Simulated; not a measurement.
# Mg3Pd3La3, r2SCAN: a self-consistent calculation at fixed positions

Program: an electronic-structure code (development build), plane waves with its own PAW datasets. The cell is a known structure type with other elements put in, at an estimated volume. It was generated, and needn't be a real material.

## Input

Lengths are in Å, energies in eV and positions fractional. Keys for the starting density, mixing and convergence are left out.

```yaml
crystal:
  lattice:
    - [3.781271, 6.549353, 0.0]
    - [-3.781271, 6.549353, 0.0]
    - [0.0, 0.0, 4.12685]
  atoms:
    - { symbol: Mg, position: [0.754, 0.246, 0.5] }
    - { symbol: Mg, position: [0.246, 0.0, 0.5] }
    - { symbol: Mg, position: [0.0, 0.754, 0.5] }
    - { symbol: Pd, position: [0.0, 0.0, 0.0] }
    - { symbol: Pd, position: [0.3333, 0.3334, 0.5] }
    - { symbol: Pd, position: [0.6667, 0.6666, 0.5] }
    - { symbol: La, position: [0.4125, 0.5875, 0.0] }
    - { symbol: La, position: [0.5875, 0.0, 0.0] }
    - { symbol: La, position: [0.0, 0.4125, 0.0] }
kpoints:
  mp_grid: { grid: [3, 3, 4], shift: [0.0, 0.0, 0.0] }
magnetization:
  spin_polarized: false
scf:
  occupations: { method: fermi_dirac }
  lower_state_search: "off"
hamiltonian:
  pseudopotentials: { kind: paw }
  xc: r2scan
basis:
  ecutwfc: 500
```

## Result

- Free energy: -45536.3113 eV per cell, -5059.5901 eV per atom (its zero depends on the PAW datasets)
- Energy extrapolated to zero smearing: -45536.2105 eV per cell
- Valence electrons: 117
- k-points at the start of the run: 12
- Spin: not polarised

Electrons near each atom are the smooth valence density's integral over a sphere (radii in Å: Mg 1.40, Pd 1.40, La 1.40). The spheres may overlap, only waves up to 11 Å⁻¹ are summed, and the values aren't ionic charges.

| Atom | Electrons |
|---|---|
| Mg 1 | 9.06 |
| Mg 2 | 9.06 |
| Mg 3 | 9.06 |
| Pd 4 | 17.39 |
| Pd 5 | 17.40 |
| Pd 6 | 17.40 |
| La 7 | 8.24 |
| La 8 | 8.24 |
| La 9 | 8.24 |

Long-wave Fourier components of the smooth valence density, as its integral over the cell times exp(-iG·r), in electrons:

| h k l | d, Å | Re | Im |
|---|---|---|---|
| 0 1 0 | 6.549 | 3.50 | 0.00 |
| 1 0 0 | 6.549 | 3.52 | 0.00 |
| 1 1 0 | 6.549 | 3.52 | 0.00 |
| 0 0 1 | 4.127 | -20.1 | 0.00 |
| 1 -1 0 | 3.781 | 26.5 | -4.54 |
| 1 2 0 | 3.781 | 26.5 | -4.54 |
| 2 1 0 | 3.781 | 26.5 | 4.54 |
| 0 1 1 | 3.491 | 14.6 | 0.00 |
| 0 1 -1 | 3.491 | 14.6 | 0.00 |
| 1 0 1 | 3.491 | 14.6 | 0.00 |
| 1 0 -1 | 3.491 | 14.6 | 0.00 |
| 1 1 1 | 3.491 | 14.6 | 0.00 |
| 1 1 -1 | 3.491 | 14.6 | 0.00 |
| 0 2 0 | 3.275 | 1.39 | 0.00 |

This state isn't known to be the ground state.
